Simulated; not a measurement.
# SnMn3N, a composed functional: a self-consistent calculation at fixed positions

Program: an electronic-structure code (development build), plane waves with its own PAW datasets. The cell is a slab in vacuum. It was generated, and needn't be a real material.

## Input

Lengths are in Å, energies in eV and positions fractional. Keys for the starting density, mixing and convergence are left out.

```yaml
crystal:
  lattice:
    - [4.006202, 0.0, 0.0]
    - [-0.023136, -4.024037, 0.0]
    - [0.0, 0.0, 19.04900437]
  atoms:
    - { symbol: Sn, position: [0.991424, 0.922608, 0.55336375] }
    - { symbol: Mn, position: [0.469359, 0.990804, 0.44621755] }
    - { symbol: Mn, position: [0.053292, 0.521252, 0.45200784] }
    - { symbol: Mn, position: [0.476765, 0.460646, 0.55378245] }
    - { symbol: "N", position: [0.492045, 0.514205, 0.4540599] }
kpoints:
  mp_grid: { grid: [5, 5, 1], shift: [0.0, 0.0, 0.0] }
magnetization:
  spin_polarized: false
scf:
  occupations: { method: fermi_dirac }
  lower_state_search: "off"
hamiltonian:
  pseudopotentials: { kind: paw }
  xc: { exchange: { b88: 0.56, rpw86: 0.44 }, correlation: pbe }
efield:
  axis: 3
  dipole_correction: true
basis:
  ecutwfc: 420
```

## Result

- Free energy: -18179.3181 eV per cell, -3635.8636 eV per atom (its zero depends on the PAW datasets)
- Energy extrapolated to zero smearing: -18179.1252 eV per cell
- Valence electrons: 64
- k-points at the start of the run: 13
- Spin: not polarised

Electrons near each atom are the smooth valence density's integral over a sphere (radii in Å: Sn 1.40, Mn 1.40, N 1.02). The spheres may overlap, only waves up to 11 Å⁻¹ are summed, and the values aren't ionic charges.

| Atom | Electrons |
|---|---|
| Sn 1 | 12.33 |
| Mn 2 | 14.60 |
| Mn 3 | 14.99 |
| Mn 4 | 14.55 |
| N 5 | 5.05 |

Long-wave Fourier components of the smooth valence density, as its integral over the cell times exp(-iG·r), in electrons:

| h k l | d, Å | Re | Im |
|---|---|---|---|
| 0 0 1 | 19.049 | -59.9 | -1.29 |
| 0 0 2 | 9.524 | 48.5 | 2.63 |
| 0 0 3 | 6.350 | -32.4 | -3.97 |
| 0 0 4 | 4.762 | 14.5 | 5.13 |
| 0 1 0 | 4.024 | -6.58 | 4.47 |
| 1 0 0 | 4.006 | -6.17 | -7.74 |
| 0 1 1 | 3.937 | 6.62 | -4.40 |
| 0 1 -1 | 3.937 | 6.16 | -3.96 |
| 1 0 1 | 3.920 | 4.16 | 8.33 |
| 1 0 -1 | 3.920 | 7.34 | 6.26 |
| 0 0 5 | 3.810 | 2.35 | -5.91 |
| 0 1 2 | 3.707 | -6.28 | 3.78 |
| 0 1 -2 | 3.707 | -5.33 | 3.01 |
| 1 0 2 | 3.693 | -1.59 | -7.80 |

This state isn't known to be the ground state.
